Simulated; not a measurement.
# F2NaTl, HSE06: a self-consistent calculation at fixed positions

Program: an electronic-structure code (development build), plane waves with its own PAW datasets. The cell is a known structure type with other elements put in, at an estimated volume. It was generated, and needn't be a real material.

## Input

Lengths are in Å, energies in eV and positions fractional. Keys for the starting density, mixing and convergence are left out.

```yaml
crystal:
  lattice:
    - [1.745504, 3.023297, 0.0]
    - [-1.745504, 3.023297, 0.0]
    - [0.0, -2.015531, 5.731507]
  atoms:
    - { symbol: F, position: [0.25, 0.25, 0.75] }
    - { symbol: F, position: [0.75, 0.75, 0.25] }
    - { symbol: Na, position: [0.5, 0.5, 0.5] }
    - { symbol: Tl, position: [0.0, 0.0, 0.0] }
kpoints:
  mp_grid: { grid: [4, 4, 2], shift: [0, 0, 0] }
magnetization:
  spin_polarized: false
scf:
  occupations: { method: fermi_dirac }
hamiltonian:
  pseudopotentials: { kind: paw }
  xc: hse06
basis:
  ecutwfc: 420
```

## Result

The hybrid ran on the mesh above. Its free energy and density were then corrected to a 6×6×3 mesh, by adding the change that a PBE run showed between the two meshes.

- Free energy: -14552.5428 eV per cell, -3638.1357 eV per atom (its zero depends on the PAW datasets)
- Valence electrons: 36
- k-points at the start of the run: 14
- Spin: not polarised

Electrons near each atom are the smooth valence density's integral over a sphere (radii in Å: F 0.96, Na 1.40, Tl 1.40). The spheres may overlap, only waves up to 11 Å⁻¹ are summed, and the values aren't ionic charges.

| Atom | Electrons |
|---|---|
| F 1 | 6.75 |
| F 2 | 6.75 |
| Na 3 | 8.25 |
| Tl 4 | 11.31 |

Long-wave Fourier components of the smooth valence density, as its integral over the cell times exp(-iG·r), in electrons:

| h k l | d, Å | Re | Im |
|---|---|---|---|
| 0 0 1 | 5.731 | 2.67 | 0.00 |
| 0 1 0 | 2.978 | 0.29 | 0.00 |
| 1 0 0 | 2.978 | 0.29 | 0.00 |
| 1 1 -1 | 2.978 | 0.29 | 0.00 |
| 0 0 2 | 2.866 | 2.35 | 0.00 |
| 0 1 -1 | 2.852 | 2.32 | 0.00 |
| 1 0 -1 | 2.852 | 2.32 | 0.00 |
| 1 1 0 | 2.852 | 2.32 | 0.00 |
| 0 1 1 | 2.473 | 21.5 | 0.00 |
| 1 0 1 | 2.473 | 21.5 | 0.00 |
| 1 1 -2 | 2.473 | 21.5 | 0.00 |
| 0 1 -2 | 2.271 | -0.94 | 0.00 |
| 1 0 -2 | 2.271 | -0.94 | 0.00 |
| 1 1 1 | 2.271 | -0.94 | 0.00 |

This state isn't known to be the ground state.
